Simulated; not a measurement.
# Sb2Cu2S8, LDA: a self-consistent calculation at fixed positions

Program: an electronic-structure code (development build), plane waves with its own PAW datasets. The cell is a known structure type with other elements put in, at an estimated volume. It was generated, and needn't be a real material.

## Input

Lengths are in Å, energies in eV and positions fractional. Keys for the starting density, mixing and convergence are left out.

```yaml
crystal:
  lattice:
    - [5.175022, 0.0, 0.0]
    - [-2.398103, 6.466611, 0.0]
    - [-1.055801, -2.814312, 8.18735]
  atoms:
    - { symbol: Sb, position: [0.37517, 0.64348, 0.25853] }
    - { symbol: Sb, position: [0.62483, 0.35652, 0.74147] }
    - { symbol: Cu, position: [0.2537, 0.0084, 0.0099] }
    - { symbol: Cu, position: [0.7463, 0.9916, 0.9901] }
    - { symbol: S, position: [0.0118, 0.0825, 0.8176] }
    - { symbol: S, position: [0.9882, 0.9175, 0.1824] }
    - { symbol: S, position: [0.6742, 0.2811, 0.1364] }
    - { symbol: S, position: [0.3258, 0.7189, 0.8636] }
    - { symbol: S, position: [0.0858, 0.186, 0.3682] }
    - { symbol: S, position: [0.9142, 0.814, 0.6318] }
    - { symbol: S, position: [0.7403, 0.2422, 0.3517] }
    - { symbol: S, position: [0.2597, 0.7578, 0.6483] }
kpoints:
  mp_grid: { grid: [4, 3, 3], shift: [0.5, 0.0, 0.5] }
magnetization:
  spin_polarized: false
scf:
  occupations: { method: cold, width: 0.0309 }
  lower_state_search: "off"
hamiltonian:
  pseudopotentials: { kind: paw }
  xc: lda
basis:
  ecutwfc: 420
```

## Result

- Free energy: -32734.6910 eV per cell, -2727.8909 eV per atom (its zero depends on the PAW datasets)
- Energy extrapolated to zero smearing: -32734.6909 eV per cell
- Valence electrons: 116
- k-points at the start of the run: 18
- Spin: not polarised

Electrons near each atom are the smooth valence density's integral over a sphere (radii in Å: Sb 1.40, Cu 1.40, S 1.32). The spheres may overlap, only waves up to 11 Å⁻¹ are summed, and the values aren't ionic charges.

| Atom | Electrons |
|---|---|
| Sb 1 | 12.76 |
| Sb 2 | 12.76 |
| Cu 3 | 19.13 |
| Cu 4 | 19.13 |
| S 5 | 5.60 |
| S 6 | 5.60 |
| S 7 | 5.60 |
| S 8 | 5.60 |
| S 9 | 5.73 |
| S 10 | 5.73 |
| S 11 | 5.76 |
| S 12 | 5.76 |

Long-wave Fourier components of the smooth valence density, as its integral over the cell times exp(-iG·r), in electrons:

| h k l | d, Å | Re | Im |
|---|---|---|---|
| 0 0 1 | 8.187 | 32.8 | 0.00 |
| 0 1 0 | 6.115 | 30.1 | 0.00 |
| 0 1 -1 | 5.906 | 32.3 | 0.00 |
| 1 -1 0 | 4.754 | -2.33 | 0.00 |
| 1 0 0 | 4.718 | -6.08 | 0.00 |
| 1 0 -1 | 4.577 | 5.24 | 0.00 |
| 0 1 1 | 4.278 | 36.5 | 0.00 |
| 1 -1 1 | 4.142 | 16.7 | 0.00 |
| 0 0 2 | 4.094 | 2.02 | 0.00 |
| 1 -1 -1 | 4.081 | -15.8 | 0.00 |
| 0 1 -2 | 4.067 | 33.6 | 0.00 |
| 1 0 1 | 3.728 | -11.3 | 0.00 |
| 1 0 -2 | 3.527 | 8.20 | 0.00 |
| 1 1 -1 | 3.353 | 3.15 | 0.00 |

This state isn't known to be the ground state.
